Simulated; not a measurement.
# Eu3Pt7B2, PBE: a self-consistent calculation at fixed positions

Program: an electronic-structure code (development build), plane waves with its own PAW datasets. The cell is disordered. It was generated, and needn't be a real material.

## Input

Lengths are in Å, energies in eV and positions fractional. Keys for the starting density, mixing and convergence are left out.

```yaml
crystal:
  lattice:
    - [6.199325, 0.241158, 0.91933]
    - [0.62434, 6.541585, 0.630118]
    - [-1.226835, 0.578604, 5.648386]
  atoms:
    - { symbol: Eu, position: [0.452367, 0.247904, 0.364602] }
    - { symbol: Eu, position: [0.901042, 0.937854, 0.333274] }
    - { symbol: Eu, position: [0.135115, 0.199662, 0.909842] }
    - { symbol: Pt, position: [0.631973, 0.773847, 0.699804] }
    - { symbol: Pt, position: [0.360375, 0.842061, 0.286238] }
    - { symbol: Pt, position: [0.717505, 0.427118, 0.988102] }
    - { symbol: Pt, position: [0.705073, 0.57326, 0.365771] }
    - { symbol: Pt, position: [0.004113, 0.732483, 0.933187] }
    - { symbol: Pt, position: [0.605128, 0.088868, 0.903449] }
    - { symbol: Pt, position: [0.291588, 0.594249, 0.663858] }
    - { symbol: B, position: [0.337205, 0.822987, 0.902623] }
    - { symbol: B, position: [0.058327, 0.244713, 0.458253] }
kpoints:
  mp_grid: { grid: [3, 3, 3], shift: [0.5, 0.0, 0.5] }
magnetization:
  spin_polarized: false
scf:
  occupations: { method: fermi_dirac }
  lower_state_search: "off"
hamiltonian:
  pseudopotentials: { kind: paw }
  xc: pbe
basis:
  ecutwfc: 420
```

## Result

- Free energy: -114253.7385 eV per cell, -9521.1449 eV per atom (its zero depends on the PAW datasets)
- Energy extrapolated to zero smearing: -114252.5194 eV per cell
- Valence electrons: 183
- k-points at the start of the run: 14
- Spin: not polarised

Electrons near each atom are the smooth valence density's integral over a sphere (radii in Å: Eu 1.40, Pt 1.40, B 1.15). The spheres may overlap, only waves up to 11 Å⁻¹ are summed, and the values aren't ionic charges.

| Atom | Electrons |
|---|---|
| Eu 1 | 14.83 |
| Eu 2 | 14.88 |
| Eu 3 | 14.83 |
| Pt 4 | 17.29 |
| Pt 5 | 17.10 |
| Pt 6 | 17.05 |
| Pt 7 | 17.06 |
| Pt 8 | 16.96 |
| Pt 9 | 17.02 |
| Pt 10 | 17.01 |
| B 11 | 2.67 |
| B 12 | 2.32 |

Long-wave Fourier components of the smooth valence density, as its integral over the cell times exp(-iG·r), in electrons:

| h k l | d, Å | Re | Im |
|---|---|---|---|
| 0 1 0 | 6.421 | 0.44 | 22.3 |
| 1 0 0 | 6.180 | -20.6 | 14.6 |
| 0 0 1 | 5.700 | 10.9 | 3.18 |
| 1 1 0 | 4.855 | 0.02 | -1.76 |
| 0 1 1 | 4.712 | 0.71 | -24.6 |
| 1 0 -1 | 4.391 | 12.3 | 5.65 |
| 1 -1 0 | 4.136 | 6.16 | -12.5 |
| 1 0 1 | 4.014 | 21.2 | 9.80 |
| 0 1 -1 | 3.921 | 10.4 | -6.65 |
| 1 1 1 | 3.826 | -13.3 | -10.6 |
| 1 -1 -1 | 3.672 | 8.55 | -12.3 |
| 1 1 -1 | 3.578 | 8.93 | 11.6 |
| 0 2 0 | 3.211 | -16.9 | -7.72 |
| 1 -1 1 | 3.096 | -41.4 | -20.5 |

This state isn't known to be the ground state.
